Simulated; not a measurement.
# B4U2, r2SCAN: a self-consistent calculation at fixed positions

Program: an electronic-structure code (development build), plane waves with its own PAW datasets. The cell is a known structure type with other elements put in, at an estimated volume. It was generated, and needn't be a real material.

## Input

Lengths are in Å, energies in eV and positions fractional. Keys for the starting density, mixing and convergence are left out.

```yaml
crystal:
  lattice:
    - [3.23460033, 0.0, 3.75907634]
    - [-1.61730017, 2.80124659, 0.0]
    - [3.23460033, 0.0, -3.75907634]
  atoms:
    - { symbol: B, position: [0.41665, 0.6667, 0.91665] }
    - { symbol: B, position: [0.91665, 0.6667, 0.41665] }
    - { symbol: B, position: [0.0833, 0.3333, 0.5833] }
    - { symbol: B, position: [0.5833, 0.3333, 0.0833] }
    - { symbol: U, position: [0.0, 0.0, 0.0] }
    - { symbol: U, position: [0.5, 0.0, 0.5] }
kpoints:
  mp_grid: { grid: [4, 6, 4], shift: [0.5, 0.5, 0.5] }
magnetization:
  spin_polarized: true
scf:
  occupations: { method: fermi_dirac }
hamiltonian:
  pseudopotentials: { kind: paw }
  xc: r2scan
basis:
  ecutwfc: 500
```

## Result

- Free energy: -28827.3836 eV per cell, -4804.5639 eV per atom (its zero depends on the PAW datasets)
- Energy extrapolated to zero smearing: -28827.2994 eV per cell
- Valence electrons: 40
- k-points at the start of the run: 30
- Spin: collinear
- Total spin moment of the cell: about 2.5 μB

Electrons near each atom are the smooth valence density's integral over a sphere (radii in Å: B 1.15, U 1.40). The spheres may overlap, only waves up to 11 Å⁻¹ are summed, and the values aren't ionic charges. The spin moments are the program's own, from other spheres that don't overlap.

| Atom | Electrons | Spin moment, μB |
|---|---|---|
| B 1 | 3.20 | -0.02 |
| B 2 | 3.20 | -0.02 |
| B 3 | 3.20 | -0.02 |
| B 4 | 3.20 | -0.02 |
| U 5 | 11.20 | 1.01 |
| U 6 | 11.20 | 1.01 |

Long-wave Fourier components of the smooth valence density, as the integral over the cell of the density times exp(-iG·r), in electrons:

| h k l | d, Å | Re | Im |
|---|---|---|---|
| 1 0 -1 | 3.759 | 7.66 | 0.00 |
| 0 1 0 | 2.801 | 6.87 | 0.00 |
| 1 -1 1 | 2.801 | 6.87 | 0.00 |
| 1 0 1 | 2.801 | 6.87 | 0.00 |
| 1 -1 -1 | 2.246 | 7.08 | 0.00 |
| 1 1 -1 | 2.246 | 7.08 | 0.00 |
| 0 1 -2 | 2.246 | 7.08 | 0.00 |
| 2 -1 0 | 2.246 | 7.08 | 0.00 |
| 0 0 2 | 2.246 | 7.08 | 0.00 |
| 2 0 0 | 2.246 | 7.08 | 0.00 |
| 2 0 -2 | 1.879 | 4.41 | 0.00 |
| 1 -2 1 | 1.617 | 1.54 | 0.00 |
| 1 1 1 | 1.617 | 1.55 | 0.00 |
| 2 -1 2 | 1.617 | 1.55 | 0.00 |

This state isn't known to be the ground state. An open f shell has many self-consistent states, and a run often ends in a higher one.
